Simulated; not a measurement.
# BrBi2LuO4, r2SCAN: a self-consistent calculation at fixed positions

Program: an electronic-structure code (development build), plane waves with its own PAW datasets. The cell is a known structure type with other elements put in, then strained and with its atoms displaced. It was generated, and needn't be a real material.

## Input

Lengths are in Å, energies in eV and positions fractional. Keys for the starting density, mixing and convergence are left out.

```yaml
crystal:
  lattice:
    - [3.82125, -0.02131, -0.009135]
    - [-0.02131, 3.909184, 0.006554]
    - [-0.021492, 0.015421, 9.102664]
  atoms:
    - { symbol: Br, position: [0.998629, 0.007856, 0.495545] }
    - { symbol: Bi, position: [0.49183, 0.445006, 0.700738] }
    - { symbol: Bi, position: [0.502985, 0.476795, 0.258954] }
    - { symbol: Lu, position: [0.980593, 0.00392, 0.00356] }
    - { symbol: O, position: [0.44374, 0.975616, 0.849515] }
    - { symbol: O, position: [0.026176, 0.551432, 0.833759] }
    - { symbol: O, position: [0.512923, 0.030816, 0.138978] }
    - { symbol: O, position: [0.010775, 0.444287, 0.140128] }
kpoints:
  mp_grid: { grid: [5, 5, 2], shift: [0.0, 0.0, 0.5] }
magnetization:
  spin_polarized: false
scf:
  occupations: { method: methfessel_paxton, width: 0.0137 }
  lower_state_search: "off"
hamiltonian:
  pseudopotentials: { kind: paw }
  xc: r2scan
basis:
  ecutwfc: 500
```

## Result

- Free energy: -44638.0277 eV per cell, -5579.7535 eV per atom (its zero depends on the PAW datasets)
- Energy extrapolated to zero smearing: -44638.0277 eV per cell
- Valence electrons: 86
- k-points at the start of the run: 25
- Spin: not polarised

Electrons near each atom are the smooth valence density's integral over a sphere (radii in Å: Br 1.40, Bi 1.40, Lu 1.40, O 0.95). The spheres may overlap, only waves up to 11 Å⁻¹ are summed, and the values aren't ionic charges.

| Atom | Electrons |
|---|---|
| Br 1 | 6.13 |
| Bi 2 | 12.63 |
| Bi 3 | 12.81 |
| Lu 4 | 22.98 |
| O 5 | 5.66 |
| O 6 | 5.66 |
| O 7 | 5.80 |
| O 8 | 5.79 |

Long-wave Fourier components of the smooth valence density, as its integral over the cell times exp(-iG·r), in electrons:

| h k l | d, Å | Re | Im |
|---|---|---|---|
| 0 0 1 | 9.102 | 26.2 | -0.43 |
| 0 0 2 | 4.551 | -0.48 | -6.39 |
| 0 1 0 | 3.909 | 5.27 | -5.76 |
| 1 0 0 | 3.821 | 4.30 | -0.45 |
| 0 1 1 | 3.596 | 16.6 | 0.33 |
| 0 1 -1 | 3.587 | 21.4 | 0.18 |
| 1 0 -1 | 3.529 | 15.1 | 0.64 |
| 1 0 1 | 3.517 | 20.7 | 1.34 |
| 0 0 3 | 3.034 | 5.13 | -1.37 |
| 0 1 2 | 2.970 | 28.5 | 5.20 |
| 0 1 -2 | 2.961 | 39.8 | -0.91 |
| 1 0 -2 | 2.933 | 30.4 | 0.27 |
| 1 0 2 | 2.920 | 34.3 | 5.84 |
| 1 -1 0 | 2.748 | 15.8 | -0.96 |

This state isn't known to be the ground state.
